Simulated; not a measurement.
# Zn4Ca2Sb4, r2SCAN: a self-consistent calculation at fixed positions

Program: an electronic-structure code (development build), plane waves with its own PAW datasets. The cell is a known structure type with other elements put in, at an estimated volume, with no exact symmetry. It was generated, and needn't be a real material.

## Input

Lengths are in Å, energies in eV and positions fractional. Keys for the starting density, mixing and convergence are left out.

```yaml
crystal:
  lattice:
    - [6.5377945, 3.75315585, 0.16787004]
    - [-2.09662656, 3.6100223, 0.02367624]
    - [0.12117451, 0.11590795, 7.35256278]
  atoms:
    - { symbol: Zn, position: [0.157759, 0.543108, 0.629154] }
    - { symbol: Zn, position: [0.651819, 0.997395, 0.636743] }
    - { symbol: Zn, position: [0.326043, 0.02513, 0.356506] }
    - { symbol: Zn, position: [0.829594, 0.489149, 0.372805] }
    - { symbol: Ca, position: [0.980999, 0.983686, 0.005461] }
    - { symbol: Ca, position: [0.506045, 0.493427, 0.023303] }
    - { symbol: Sb, position: [0.187001, 0.566237, 0.242348] }
    - { symbol: Sb, position: [0.665946, 0.937806, 0.255947] }
    - { symbol: Sb, position: [0.341378, 0.971073, 0.771984] }
    - { symbol: Sb, position: [0.830611, 0.47187, 0.75202] }
kpoints:
  mp_grid: { grid: [3, 4, 3], shift: [0.0, 0.0, 0.0] }
magnetization:
  spin_polarized: false
scf:
  occupations: { method: fermi_dirac }
  lower_state_search: "off"
hamiltonian:
  pseudopotentials: { kind: paw }
  xc: r2scan
basis:
  ecutwfc: 500
```

## Result

- Free energy: -42946.2192 eV per cell, -4294.6219 eV per atom (its zero depends on the PAW datasets)
- Energy extrapolated to zero smearing: -42946.2142 eV per cell
- Valence electrons: 128
- k-points at the start of the run: 19
- Spin: not polarised

Electrons near each atom are the smooth valence density's integral over a sphere (radii in Å: Zn 1.40, Ca 1.40, Sb 1.40). The spheres may overlap, only waves up to 11 Å⁻¹ are summed, and the values aren't ionic charges.

| Atom | Electrons |
|---|---|
| Zn 1 | 11.24 |
| Zn 2 | 11.34 |
| Zn 3 | 11.40 |
| Zn 4 | 11.30 |
| Ca 5 | 8.51 |
| Ca 6 | 8.58 |
| Sb 7 | 13.42 |
| Sb 8 | 13.44 |
| Sb 9 | 13.36 |
| Sb 10 | 13.40 |

Long-wave Fourier components of the smooth valence density, as its integral over the cell times exp(-iG·r), in electrons:

| h k l | d, Å | Re | Im |
|---|---|---|---|
| 1 0 0 | 7.533 | -2.61 | 0.69 |
| 0 0 1 | 7.347 | -10.0 | -1.83 |
| 1 0 1 | 5.380 | -2.88 | 0.24 |
| 1 0 -1 | 5.146 | 1.08 | -2.62 |
| 0 1 0 | 4.175 | 0.31 | 9.88 |
| 2 0 0 | 3.766 | -26.9 | 1.09 |
| 0 0 2 | 3.673 | -32.7 | 0.38 |
| 1 -1 0 | 3.660 | -29.8 | -1.38 |
| 0 1 1 | 3.647 | 5.92 | 0.74 |
| 1 1 0 | 3.643 | -20.2 | -0.84 |
| 0 1 -1 | 3.612 | -3.20 | -0.26 |
| 2 0 1 | 3.414 | 12.9 | 7.89 |
| 1 0 2 | 3.361 | 3.33 | 1.62 |
| 1 1 1 | 3.305 | 33.3 | 0.27 |

This state isn't known to be the ground state.
